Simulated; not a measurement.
# Pb2RuAl2, PBE with spin-orbit coupling: a self-consistent calculation at fixed positions

Program: an electronic-structure code (development build), plane waves with its own PAW datasets. The cell is a known structure type with other elements put in, at an estimated volume. It was generated, and needn't be a real material.

## Input

Lengths are in Å, energies in eV and positions fractional. Keys for the starting density, mixing and convergence are left out.

```yaml
crystal:
  lattice:
    - [0.0, 4.245824, 0.0]
    - [4.245824, 0.0, 0.0]
    - [2.122912, 2.122912, -5.326319]
  atoms:
    - { symbol: Pb, position: [0.378, 0.378, 0.244] }
    - { symbol: Pb, position: [0.622, 0.622, 0.756] }
    - { symbol: Ru, position: [0.0, 0.0, 0.0], spin: 2, spin_axis: [0.34721, 0.34721, -0.87114] }
    - { symbol: Al, position: [0.75, 0.25, 0.5] }
    - { symbol: Al, position: [0.25, 0.75, 0.5] }
kpoints:
  mp_grid: { grid: [5, 5, 4], shift: [0.5, 0.5, 0.0] }
magnetization:
  noncollinear: true
  spin_orbit: true
scf:
  occupations: { method: gaussian, width: 0.0446 }
hamiltonian:
  pseudopotentials: { kind: paw_fr }
  xc: pbe
basis:
  ecutwfc: 420
```

## Result

- Free energy: -30837.6855 eV per cell, -6167.5371 eV per atom (its zero depends on the PAW datasets)
- Energy extrapolated to zero smearing: -30837.6833 eV per cell
- Valence electrons: 50
- k-points at the start of the run: 33
- Spin: spinor wavefunctions
- Total spin moment of the cell: about (0.2, 0.2, -1.5) μB

Electrons near each atom are the smooth valence density's integral over a sphere (radii in Å: Pb 1.40, Ru 1.40, Al 1.40). The spheres may overlap, only waves up to 11 Å⁻¹ are summed, and the values aren't ionic charges. The spin moments are the program's own, under a smooth weight round each atom that overlaps its neighbours', so an atom can show some of a neighbour's spin and they needn't add up to the total.

| Atom | Electrons | Spin moment (x, y, z), μB |
|---|---|---|
| Pb 1 | 12.59 | 0.00, 0.00, -0.02 |
| Pb 2 | 12.59 | 0.00, 0.00, -0.02 |
| Ru 3 | 14.72 | 0.15, 0.15, -1.14 |
| Al 4 | 2.44 | 0.00, 0.00, -0.02 |
| Al 5 | 2.44 | 0.00, 0.00, -0.02 |

Long-wave Fourier components of the smooth valence density, as its integral over the cell times exp(-iG·r), in electrons:

| h k l | d, Å | Re | Im |
|---|---|---|---|
| 0 0 1 | 5.326 | 10.8 | 0.00 |
| 0 1 0 | 3.944 | -1.82 | 0.00 |
| 0 1 1 | 3.944 | -1.83 | 0.00 |
| 1 0 0 | 3.944 | -1.82 | 0.00 |
| 1 0 1 | 3.944 | -1.83 | 0.00 |
| 1 1 1 | 3.002 | 23.7 | 0.00 |
| 1 -1 0 | 3.002 | 23.7 | 0.00 |
| 0 1 2 | 2.724 | 17.8 | 0.00 |
| 0 1 -1 | 2.724 | 17.8 | 0.00 |
| 1 0 2 | 2.724 | 17.8 | 0.00 |
| 1 0 -1 | 2.724 | 17.8 | 0.00 |
| 0 0 2 | 2.663 | -4.04 | 0.00 |
| 1 1 0 | 2.615 | 9.25 | 0.00 |
| 1 1 2 | 2.615 | 9.24 | 0.00 |

This state isn't known to be the ground state.
